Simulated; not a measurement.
# F, PBE: a self-consistent calculation at fixed positions

Program: an electronic-structure code (development build), plane waves with its own PAW datasets. The system is an isolated atom, molecule or cluster in a periodic box.

## Input

Lengths are in Å, energies in eV and positions fractional. Keys for the starting density, mixing and convergence are left out.

```yaml
crystal:
  lattice:
    - [10.718328, 0.0, 0.0]
    - [0.0, 10.718328, 0.0]
    - [0.0, 0.0, 10.718328]
  atoms:
    - { symbol: F, position: [0.5, 0.5, 0.5], spin: 1.0 }
kpoints:
  mp_grid: { grid: [1, 1, 1], shift: [0.0, 0.0, 0.0] }
magnetization:
  spin_polarized: true
scf:
  occupations: { method: fermi_dirac }
hamiltonian:
  pseudopotentials: { kind: paw }
  xc: pbe
basis:
  ecutwfc: 420
```

## Result

- Free energy: -804.4332 eV per cell, -804.4332 eV per atom (its zero depends on the PAW datasets)
- Energy extrapolated to zero smearing: -804.4252 eV per cell
- Valence electrons: 7
- k-points at the start of the run: 1 (the crystal's symmetry wasn't imposed)
- Spin: collinear
- Total spin moment of the cell: about 1.0 μB

Electrons near each atom are the smooth valence density's integral over a sphere (radii in Å: F 0.96). The spheres may overlap, only waves up to 11 Å⁻¹ are summed, and the values aren't ionic charges. The spin moments are the program's own, from other spheres that don't overlap.

| Atom | Electrons | Spin moment, μB |
|---|---|---|
| F 1 | 6.24 | 1.00 |

Long-wave Fourier components of the smooth valence density, as its integral over the cell times exp(-iG·r), in electrons:

| h k l | d, Å | Re | Im |
|---|---|---|---|
| 0 0 1 | 10.718 | -6.83 | 0.00 |
| 0 1 0 | 10.718 | -6.84 | 0.00 |
| 1 0 0 | 10.718 | -6.83 | 0.00 |
| 0 1 1 | 7.579 | 6.65 | 0.00 |
| 0 1 -1 | 7.579 | 6.70 | 0.00 |
| 1 0 1 | 7.579 | 6.65 | 0.00 |
| 1 0 -1 | 7.579 | 6.68 | 0.00 |
| 1 1 0 | 7.579 | 6.69 | 0.00 |
| 1 -1 0 | 7.579 | 6.65 | 0.00 |
| 1 1 1 | 6.188 | -6.50 | 0.00 |
| 1 1 -1 | 6.188 | -6.57 | 0.00 |
| 1 -1 1 | 6.188 | -6.51 | 0.00 |
| 1 -1 -1 | 6.188 | -6.49 | 0.00 |
| 0 0 2 | 5.359 | 6.36 | 0.00 |

This state isn't known to be the ground state.
